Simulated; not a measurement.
# K4Cl12Mg2, r2SCAN: a self-consistent calculation at fixed positions

Program: an electronic-structure code (development build), plane waves with its own PAW datasets. The cell is disordered. It was generated, and needn't be a real material.

## Input

Lengths are in Å, energies in eV and positions fractional. Keys for the starting density, mixing and convergence are left out.

```yaml
crystal:
  lattice:
    - [10.311883, -1.062274, 1.096809]
    - [-0.688259, 6.578589, 0.113537]
    - [-2.32759, -1.555807, 7.96972]
  atoms:
    - { symbol: K, position: [0.416093, 0.740037, 0.682322] }
    - { symbol: K, position: [0.813034, 0.513997, 0.900156] }
    - { symbol: K, position: [0.564308, 0.232965, 0.475604] }
    - { symbol: K, position: [0.027616, 0.878524, 0.64007] }
    - { symbol: Cl, position: [0.045898, 0.457665, 0.277221] }
    - { symbol: Cl, position: [0.871885, 0.175426, 0.419433] }
    - { symbol: Cl, position: [0.492635, 0.453033, 0.142683] }
    - { symbol: Cl, position: [0.678524, 0.77152, 0.490958] }
    - { symbol: Cl, position: [0.739993, 0.83247, 0.202185] }
    - { symbol: Cl, position: [0.277208, 0.346642, 0.32108] }
    - { symbol: Cl, position: [0.8147, 0.527212, 0.33928] }
    - { symbol: Cl, position: [0.250577, 0.217476, 0.000521] }
    - { symbol: Cl, position: [0.210638, 0.809655, 0.010815] }
    - { symbol: Cl, position: [0.484246, 0.843114, 0.094765] }
    - { symbol: Cl, position: [0.083362, 0.866094, 0.258473] }
    - { symbol: Cl, position: [0.682324, 0.182227, 0.126535] }
    - { symbol: Mg, position: [0.938828, 0.076163, 0.02823] }
    - { symbol: Mg, position: [0.116396, 0.4269, 0.765956] }
kpoints:
  mp_grid: { grid: [2, 3, 3], shift: [0.0, 0.0, 0.0] }
magnetization:
  spin_polarized: false
scf:
  occupations: { method: fermi_dirac }
  lower_state_search: "off"
hamiltonian:
  pseudopotentials: { kind: paw }
  xc: r2scan
basis:
  ecutwfc: 500
```

## Result

- Free energy: -23032.0127 eV per cell, -1279.5563 eV per atom (its zero depends on the PAW datasets)
- Energy extrapolated to zero smearing: -23031.7895 eV per cell
- Valence electrons: 140
- k-points at the start of the run: 10
- Spin: not polarised

Electrons near each atom are the smooth valence density's integral over a sphere (radii in Å: K 1.40, Cl 1.28, Mg 1.40). The spheres may overlap, only waves up to 11 Å⁻¹ are summed, and the values aren't ionic charges.

| Atom | Electrons |
|---|---|
| K 1 | 7.78 |
| K 2 | 7.79 |
| K 3 | 7.78 |
| K 4 | 7.80 |
| Cl 5 | 6.06 |
| Cl 6 | 6.12 |
| Cl 7 | 6.04 |
| Cl 8 | 6.17 |
| Cl 9 | 6.08 |
| Cl 10 | 6.09 |
| Cl 11 | 6.07 |
| Cl 12 | 6.11 |
| Cl 13 | 6.10 |
| Cl 14 | 6.06 |
| Cl 15 | 6.14 |
| Cl 16 | 6.11 |
| Mg 17 | 8.49 |
| Mg 18 | 8.56 |

Long-wave Fourier components of the smooth valence density, as its integral over the cell times exp(-iG·r), in electrons:

| h k l | d, Å | Re | Im |
|---|---|---|---|
| 1 0 0 | 10.026 | 13.0 | 6.17 |
| 0 0 1 | 8.216 | 9.08 | -23.3 |
| 1 0 -1 | 7.037 | -9.78 | -13.0 |
| 0 1 0 | 6.378 | -2.88 | 0.27 |
| 1 -1 0 | 6.044 | 3.08 | 6.80 |
| 1 0 1 | 5.839 | 15.9 | -4.54 |
| 0 1 -1 | 5.530 | 12.8 | 1.45 |
| 2 0 0 | 5.013 | 2.88 | -5.68 |
| 1 -1 1 | 4.996 | -3.31 | -4.43 |
| 1 1 0 | 4.898 | 2.98 | -0.44 |
| 1 -1 -1 | 4.751 | 3.68 | 7.75 |
| 1 1 -1 | 4.702 | -4.55 | -8.21 |
| 2 0 -1 | 4.690 | -6.64 | -0.26 |
| 0 1 1 | 4.658 | -4.23 | -5.54 |

This state isn't known to be the ground state.
